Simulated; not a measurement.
# Li2SnAg, a composed functional: a self-consistent calculation at fixed positions

Program: an electronic-structure code (development build), plane waves with its own PAW datasets. The cell is a known structure type with other elements put in, at an estimated volume. It was generated, and needn't be a real material.

## Input

Lengths are in Å, energies in eV and positions fractional. Keys for the starting density, mixing and convergence are left out.

```yaml
crystal:
  lattice:
    - [0.0, 3.226657, 3.226657]
    - [3.226657, 0.0, 3.226657]
    - [3.226657, 3.226657, 0.0]
  atoms:
    - { symbol: Li, position: [0.5, 0.5, 0.5] }
    - { symbol: Sn, position: [0.0, 0.0, 0.0] }
    - { symbol: Ag, position: [0.75, 0.75, 0.75] }
    - { symbol: Li, position: [0.25, 0.25, 0.25] }
kpoints:
  mp_grid: { grid: [3, 3, 3], shift: [0, 0, 0] }
magnetization:
  spin_polarized: false
scf:
  occupations: { method: fermi_dirac }
hamiltonian:
  pseudopotentials: { kind: paw }
  xc: { exchange: pbesol, correlation: pbesol, exx: { coeff: 0.27 } }
basis:
  ecutwfc: 420
```

## Result

The hybrid ran on the mesh above. Its free energy and density were then corrected to a 5×5×5 mesh, by adding the change that a PBEsol run showed between the two meshes.

- Free energy: -13930.9296 eV per cell, -3482.7324 eV per atom (its zero depends on the PAW datasets)
- Valence electrons: 39
- k-points at the start of the run: 4
- Spin: not polarised

Electrons near each atom are the smooth valence density's integral over a sphere (radii in Å: Li 1.40, Sn 1.40, Ag 1.40). The spheres may overlap, only waves up to 11 Å⁻¹ are summed, and the values aren't ionic charges.

| Atom | Electrons |
|---|---|
| Li 1 | 2.71 |
| Sn 2 | 12.35 |
| Ag 3 | 18.21 |
| Li 4 | 2.78 |

Long-wave Fourier components of the smooth valence density, as its integral over the cell times exp(-iG·r), in electrons:

| h k l | d, Å | Re | Im |
|---|---|---|---|
| 0 0 1 | 3.726 | 7.54 | 12.4 |
| 0 1 0 | 3.726 | 7.54 | 12.4 |
| 1 0 0 | 3.726 | 7.54 | 12.4 |
| 1 1 1 | 3.726 | 7.54 | -12.4 |
| 0 1 1 | 3.227 | -4.62 | 0.00 |
| 1 0 1 | 3.227 | -4.62 | 0.00 |
| 1 1 0 | 3.227 | -4.62 | 0.00 |
| 0 1 -1 | 2.282 | 19.1 | 0.00 |
| 1 0 -1 | 2.282 | 19.1 | 0.00 |
| 1 1 2 | 2.282 | 19.1 | 0.00 |
| 1 2 1 | 2.282 | 19.1 | 0.00 |
| 1 -1 0 | 2.282 | 19.1 | 0.00 |
| 2 1 1 | 2.282 | 19.1 | 0.00 |
| 0 1 2 | 1.946 | 3.53 | -6.54 |

This state isn't known to be the ground state.
